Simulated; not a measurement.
# Dy2S4Rb2, PBE: a self-consistent calculation at fixed positions

Program: an electronic-structure code (development build), plane waves with its own PAW datasets. The cell is strained, with displaced atoms. It was generated, and needn't be a real material.

## Input

Lengths are in Å, energies in eV and positions fractional. Keys for the starting density, mixing and convergence are left out.

```yaml
crystal:
  lattice:
    - [6.039521, 3.500397, 0.006256]
    - [-2.003661, 3.48392, 0.011771]
    - [-0.009937, -2.302812, 7.54116]
  atoms:
    - { symbol: Dy, position: [0.250676, 0.751511, 0.504101] }
    - { symbol: Dy, position: [0.749575, 0.25454, 0.505494] }
    - { symbol: S, position: [0.112836, 0.336552, 0.691515] }
    - { symbol: S, position: [0.620639, 0.840689, 0.694788] }
    - { symbol: S, position: [0.388395, 0.163091, 0.301779] }
    - { symbol: S, position: [0.883649, 0.635537, 0.305007] }
    - { symbol: Rb, position: [0.001925, 0.998422, 0.995171] }
    - { symbol: Rb, position: [0.498294, 0.498496, 0.010749] }
kpoints:
  mp_grid: { grid: [3, 5, 3], shift: [0.5, 0.5, 0.5] }
magnetization:
  spin_polarized: false
scf:
  occupations: { method: fermi_dirac }
  lower_state_search: "off"
hamiltonian:
  pseudopotentials: { kind: paw }
  xc: pbe
basis:
  ecutwfc: 420
```

## Result

- Free energy: -31360.0514 eV per cell, -3920.0064 eV per atom (its zero depends on the PAW datasets)
- Energy extrapolated to zero smearing: -31359.2968 eV per cell
- Valence electrons: 82
- k-points at the start of the run: 23
- Spin: not polarised

Electrons near each atom are the smooth valence density's integral over a sphere (radii in Å: Dy 1.40, S 1.32, Rb 1.40). The spheres may overlap, only waves up to 11 Å⁻¹ are summed, and the values aren't ionic charges.

| Atom | Electrons |
|---|---|
| Dy 1 | 17.84 |
| Dy 2 | 17.87 |
| S 3 | 5.39 |
| S 4 | 5.38 |
| S 5 | 5.36 |
| S 6 | 5.35 |
| Rb 7 | 7.50 |
| Rb 8 | 7.50 |

Long-wave Fourier components of the smooth valence density, as the integral over the cell of the density times exp(-iG·r), in electrons:

| h k l | d, Å | Re | Im |
|---|---|---|---|
| 0 0 1 | 7.548 | -28.3 | 0.71 |
| 1 0 0 | 6.901 | -0.06 | 0.15 |
| 1 0 -1 | 5.524 | 0.22 | -1.16 |
| 1 0 1 | 4.749 | -0.28 | 0.60 |
| 0 1 0 | 3.889 | -0.74 | -0.45 |
| 0 1 -1 | 3.878 | 0.77 | -0.96 |
| 0 0 2 | 3.774 | 28.0 | -2.39 |
| 1 0 -2 | 3.543 | -0.09 | -1.15 |
| 2 0 0 | 3.450 | -16.1 | 0.00 |
| 1 1 -1 | 3.444 | -16.5 | 0.06 |
| 1 -1 0 | 3.440 | -16.0 | -0.67 |
| 1 1 0 | 3.339 | 24.3 | -0.82 |
| 2 0 -1 | 3.334 | 24.1 | 1.29 |
| 1 -1 1 | 3.321 | 24.1 | -0.15 |

This state isn't known to be the ground state. Spin polarisation was switched off, and a magnetic state may lie much lower.
